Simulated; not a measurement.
# SbIr2Mg, r2SCAN: a self-consistent calculation at fixed positions

Program: an electronic-structure code (development build), plane waves with its own PAW datasets. The cell is a known structure type with other elements put in, then strained and with its atoms displaced. It was generated, and needn't be a real material.

## Input

Lengths are in Å, energies in eV and positions fractional. Keys for the starting density, mixing and convergence are left out.

```yaml
crystal:
  lattice:
    - [-0.007385, 3.250723, 3.245437]
    - [3.11789, 0.07375, 3.164303]
    - [3.164026, 3.215724, 0.027614]
  atoms:
    - { symbol: Sb, position: [0.504507, 0.49242, 0.530942] }
    - { symbol: Ir, position: [0.270958, 0.243431, 0.235354] }
    - { symbol: Ir, position: [0.760445, 0.768011, 0.746631] }
    - { symbol: Mg, position: [0.003603, 0.985524, 0.997203] }
kpoints:
  mp_grid: { grid: [5, 5, 5], shift: [0.0, 0.5, 0.5] }
magnetization:
  spin_polarized: false
scf:
  occupations: { method: fermi_dirac }
  lower_state_search: "off"
hamiltonian:
  pseudopotentials: { kind: paw }
  xc: r2scan
basis:
  ecutwfc: 500
```

## Result

- Free energy: -32323.4422 eV per cell, -8080.8605 eV per atom (its zero depends on the PAW datasets)
- Energy extrapolated to zero smearing: -32323.3862 eV per cell
- Valence electrons: 59
- k-points at the start of the run: 63
- Spin: not polarised

Electrons near each atom are the smooth valence density's integral over a sphere (radii in Å: Sb 1.40, Ir 1.40, Mg 1.40). The spheres may overlap, only waves up to 11 Å⁻¹ are summed, and the values aren't ionic charges.

| Atom | Electrons |
|---|---|
| Sb 1 | 13.36 |
| Ir 2 | 16.10 |
| Ir 3 | 16.09 |
| Mg 4 | 9.37 |

Long-wave Fourier components of the smooth valence density, as its integral over the cell times exp(-iG·r), in electrons:

| h k l | d, Å | Re | Im |
|---|---|---|---|
| 1 0 0 | 3.715 | -3.31 | 0.20 |
| 1 1 1 | 3.703 | -4.29 | 2.61 |
| 0 0 1 | 3.662 | -1.43 | 2.14 |
| 0 1 0 | 3.591 | -0.61 | 0.17 |
| 1 0 1 | 3.195 | -4.85 | -1.22 |
| 1 1 0 | 3.189 | -4.43 | 3.58 |
| 0 1 1 | 3.144 | -4.53 | -0.99 |
| 2 1 1 | 2.297 | 27.0 | -3.50 |
| 1 0 -1 | 2.259 | 26.6 | -1.32 |
| 1 1 2 | 2.255 | 26.2 | -2.07 |
| 1 -1 0 | 2.227 | 26.2 | -2.04 |
| 1 2 1 | 2.220 | 25.9 | -1.30 |
| 0 1 -1 | 2.220 | 26.0 | 0.75 |
| 2 1 0 | 1.946 | -0.17 | 0.34 |

This state isn't known to be the ground state.
